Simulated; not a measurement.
# H4Cl4O8, a composed functional: a self-consistent calculation at fixed positions

Program: an electronic-structure code (development build), plane waves with its own PAW datasets. The cell is a slab in vacuum. It was generated, and needn't be a real material.

## Input

Lengths are in Å, energies in eV and positions fractional. Keys for the starting density, mixing and convergence are left out.

```yaml
crystal:
  lattice:
    - [4.539289, 0.0, 0.0]
    - [0.204286, -10.882988, 0.0]
    - [0.0, 0.0, 20.92590126]
  atoms:
    - { symbol: H, position: [0.752706, 0.204433, 0.44952886] }
    - { symbol: H, position: [0.256248, 0.704074, 0.44883013] }
    - { symbol: H, position: [0.261061, 0.117115, 0.55051043] }
    - { symbol: H, position: [0.760872, 0.616931, 0.55032729] }
    - { symbol: Cl, position: [0.761324, 0.968998, 0.51337461] }
    - { symbol: Cl, position: [0.747731, 0.557786, 0.41294005] }
    - { symbol: Cl, position: [0.25107, 0.356345, 0.48502908] }
    - { symbol: Cl, position: [0.261265, 0.762281, 0.58558876] }
    - { symbol: O, position: [0.574486, 0.005199, 0.57024702] }
    - { symbol: O, position: [0.569614, 0.488187, 0.59380483] }
    - { symbol: O, position: [0.945008, 0.079376, 0.49373716] }
    - { symbol: O, position: [0.939117, 0.597951, 0.4700784] }
    - { symbol: O, position: [0.445922, 0.250481, 0.50818011] }
    - { symbol: O, position: [0.457997, 0.726056, 0.52935162] }
    - { symbol: O, position: [0.058951, 0.317071, 0.4306276] }
    - { symbol: O, position: [0.056643, 0.834558, 0.40619517] }
kpoints:
  mp_grid: { grid: [4, 2, 1], shift: [0.0, 0.0, 0.0] }
magnetization:
  spin_polarized: false
scf:
  occupations: { method: fermi_dirac }
  lower_state_search: "off"
hamiltonian:
  pseudopotentials: { kind: paw }
  xc:
    exchange: { pbe: { weight: 1.0, kappa: 1.229, mu: 0.2271 } }
    correlation: pbe
efield:
  axis: 3
  dipole_correction: true
  amplitude: -0.272
basis:
  ecutwfc: 420
```

## Result

- Free energy: -8920.8010 eV per cell, -557.5501 eV per atom (its zero depends on the PAW datasets)
- Energy extrapolated to zero smearing: -8920.4137 eV per cell
- Valence electrons: 80
- k-points at the start of the run: 6
- Spin: not polarised

Electrons near each atom are the smooth valence density's integral over a sphere (radii in Å: H 0.66, Cl 1.28, O 0.95). The spheres may overlap, only waves up to 11 Å⁻¹ are summed, and the values aren't ionic charges.

| Atom | Electrons |
|---|---|
| H 1 | 0.37 |
| H 2 | 0.36 |
| H 3 | 0.37 |
| H 4 | 0.37 |
| Cl 5 | 7.65 |
| Cl 6 | 6.70 |
| Cl 7 | 7.73 |
| Cl 8 | 6.79 |
| O 9 | 5.75 |
| O 10 | 5.17 |
| O 11 | 5.72 |
| O 12 | 5.67 |
| O 13 | 5.73 |
| O 14 | 5.71 |
| O 15 | 5.76 |
| O 16 | 5.15 |

Long-wave Fourier components of the smooth valence density, as its integral over the cell times exp(-iG·r), in electrons:

| h k l | d, Å | Re | Im |
|---|---|---|---|
| 0 0 1 | 20.926 | -73.5 | 0.04 |
| 0 1 0 | 10.883 | -3.26 | 4.69 |
| 0 0 2 | 10.463 | 56.3 | -0.07 |
| 0 1 1 | 9.655 | 0.21 | 0.29 |
| 0 1 -1 | 9.655 | 4.11 | -6.23 |
| 0 1 2 | 7.543 | 4.41 | -7.66 |
| 0 1 -2 | 7.543 | -3.13 | 4.88 |
| 0 0 3 | 6.975 | -34.0 | 0.10 |
| 0 1 3 | 5.873 | -9.20 | 15.2 |
| 0 1 -3 | 5.873 | 1.39 | -2.24 |
| 0 2 0 | 5.441 | 0.03 | 0.24 |
| 0 2 1 | 5.266 | 1.86 | 3.35 |
| 0 2 -1 | 5.266 | -1.12 | -2.38 |
| 0 0 4 | 5.231 | 13.4 | -0.12 |

This state isn't known to be the ground state.
